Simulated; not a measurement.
# RbCd4P3, HSE06: a self-consistent calculation at fixed positions

Program: an electronic-structure code (development build), plane waves with its own PAW datasets. The cell is a known structure type with other elements put in, at an estimated volume, with no exact symmetry. It was generated, and needn't be a real material.

## Input

Lengths are in Å, energies in eV and positions fractional. Keys for the starting density, mixing and convergence are left out.

```yaml
crystal:
  lattice:
    - [4.41570407, -0.00211773, 0.00865523]
    - [-0.00211773, 4.39998941, -0.00084649]
    - [0.02146878, -0.0021007, 10.90957544]
  atoms:
    - { symbol: Rb, position: [0.998076, 0.948097, 0.513887] }
    - { symbol: Cd, position: [0.050846, 0.603082, 0.152027] }
    - { symbol: Cd, position: [0.511147, 0.001939, 0.159186] }
    - { symbol: Cd, position: [0.9962, 0.456088, 0.845794] }
    - { symbol: Cd, position: [0.517195, 0.966929, 0.843833] }
    - { symbol: P, position: [0.432804, 0.506513, 0.325486] }
    - { symbol: P, position: [0.505226, 0.540623, 0.71987] }
    - { symbol: P, position: [0.027972, 0.037498, 0.00307] }
kpoints:
  mp_grid: { grid: [3, 3, 1], shift: [0, 0, 0] }
magnetization:
  spin_polarized: false
scf:
  occupations: { method: fermi_dirac }
hamiltonian:
  pseudopotentials: { kind: paw }
  xc: hse06
basis:
  ecutwfc: 420
```

## Result

The hybrid ran on the mesh above. Its free energy and density were then corrected to a 4×4×2 mesh, by adding the change that a PBE run showed between the two meshes.

- Free energy: -38571.0131 eV per cell, -4821.3766 eV per atom (its zero depends on the PAW datasets)
- Valence electrons: 104
- k-points at the start of the run: 5
- Spin: not polarised

Electrons near each atom are the smooth valence density's integral over a sphere (radii in Å: Rb 1.40, Cd 1.40, P 1.39). The spheres may overlap, only waves up to 11 Å⁻¹ are summed, and the values aren't ionic charges.

| Atom | Electrons |
|---|---|
| Rb 1 | 7.45 |
| Cd 2 | 18.78 |
| Cd 3 | 18.69 |
| Cd 4 | 18.80 |
| Cd 5 | 18.85 |
| P 6 | 4.22 |
| P 7 | 4.54 |
| P 8 | 4.55 |

Long-wave Fourier components of the smooth valence density, as its integral over the cell times exp(-iG·r), in electrons:

| h k l | d, Å | Re | Im |
|---|---|---|---|
| 0 0 1 | 10.909 | 36.5 | 0.95 |
| 0 0 2 | 5.455 | -21.4 | 0.54 |
| 1 0 0 | 4.416 | 2.18 | -3.54 |
| 0 1 0 | 4.400 | 5.88 | 10.7 |
| 1 0 1 | 4.099 | -6.64 | -0.29 |
| 1 0 -1 | 4.088 | 5.53 | -2.06 |
| 0 1 -1 | 4.081 | -6.94 | 4.55 |
| 0 1 1 | 4.080 | 8.37 | -0.44 |
| 0 0 3 | 3.636 | -57.1 | -0.29 |
| 1 0 2 | 3.439 | 7.94 | -0.85 |
| 1 0 -2 | 3.425 | 16.7 | 1.86 |
| 0 1 -2 | 3.425 | -1.73 | 1.94 |
| 0 1 2 | 3.424 | 17.1 | -6.31 |
| 1 -1 0 | 3.118 | -43.5 | 4.15 |

This state isn't known to be the ground state.
